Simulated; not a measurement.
# In3Cs, PBE: a self-consistent calculation at fixed positions

Program: an electronic-structure code (development build), plane waves with its own PAW datasets. The cell is a known structure type with other elements put in, at an estimated volume. It was generated, and needn't be a real material.

## Input

Lengths are in Å, energies in eV and positions fractional. Keys for the starting density, mixing and convergence are left out.

```yaml
crystal:
  lattice:
    - [4.799771, 0.0, 0.0]
    - [0.0, 4.799771, 0.0]
    - [0.0, 0.0, 4.799771]
  atoms:
    - { symbol: In, position: [0.0, 0.5, 0.5] }
    - { symbol: In, position: [0.5, 0.0, 0.5] }
    - { symbol: In, position: [0.5, 0.5, 0.0] }
    - { symbol: Cs, position: [0.0, 0.0, 0.0] }
kpoints:
  mp_grid: { grid: [4, 4, 4], shift: [0.5, 0.5, 0.5] }
magnetization:
  spin_polarized: false
scf:
  occupations: { method: methfessel_paxton, width: 0.0412 }
  lower_state_search: "off"
hamiltonian:
  pseudopotentials: { kind: paw }
  xc: pbe
basis:
  ecutwfc: 420
```

## Result

- Free energy: -22462.7879 eV per cell, -5615.6970 eV per atom (its zero depends on the PAW datasets)
- Energy extrapolated to zero smearing: -22462.7872 eV per cell
- Valence electrons: 48
- k-points at the start of the run: 4
- Spin: not polarised

Electrons near each atom are the smooth valence density's integral over a sphere (radii in Å: In 1.40, Cs 1.40). The spheres may overlap, only waves up to 11 Å⁻¹ are summed, and the values aren't ionic charges.

| Atom | Electrons |
|---|---|
| In 1 | 11.40 |
| In 2 | 11.40 |
| In 3 | 11.40 |
| Cs 4 | 6.82 |

Long-wave Fourier components of the smooth valence density, as its integral over the cell times exp(-iG·r), in electrons:

| h k l | d, Å | Re | Im |
|---|---|---|---|
| 0 0 1 | 4.800 | -4.55 | 0.00 |
| 0 1 0 | 4.800 | -4.55 | 0.00 |
| 1 0 0 | 4.800 | -4.55 | 0.00 |
| 0 1 1 | 3.394 | -4.61 | 0.00 |
| 0 1 -1 | 3.394 | -4.61 | 0.00 |
| 1 0 1 | 3.394 | -4.61 | 0.00 |
| 1 0 -1 | 3.394 | -4.61 | 0.00 |
| 1 1 0 | 3.394 | -4.61 | 0.00 |
| 1 -1 0 | 3.394 | -4.61 | 0.00 |
| 1 1 1 | 2.771 | 23.4 | 0.00 |
| 1 1 -1 | 2.771 | 23.4 | 0.00 |
| 1 -1 1 | 2.771 | 23.4 | 0.00 |
| 1 -1 -1 | 2.771 | 23.4 | 0.00 |
| 0 0 2 | 2.400 | 19.6 | 0.00 |

This state isn't known to be the ground state.
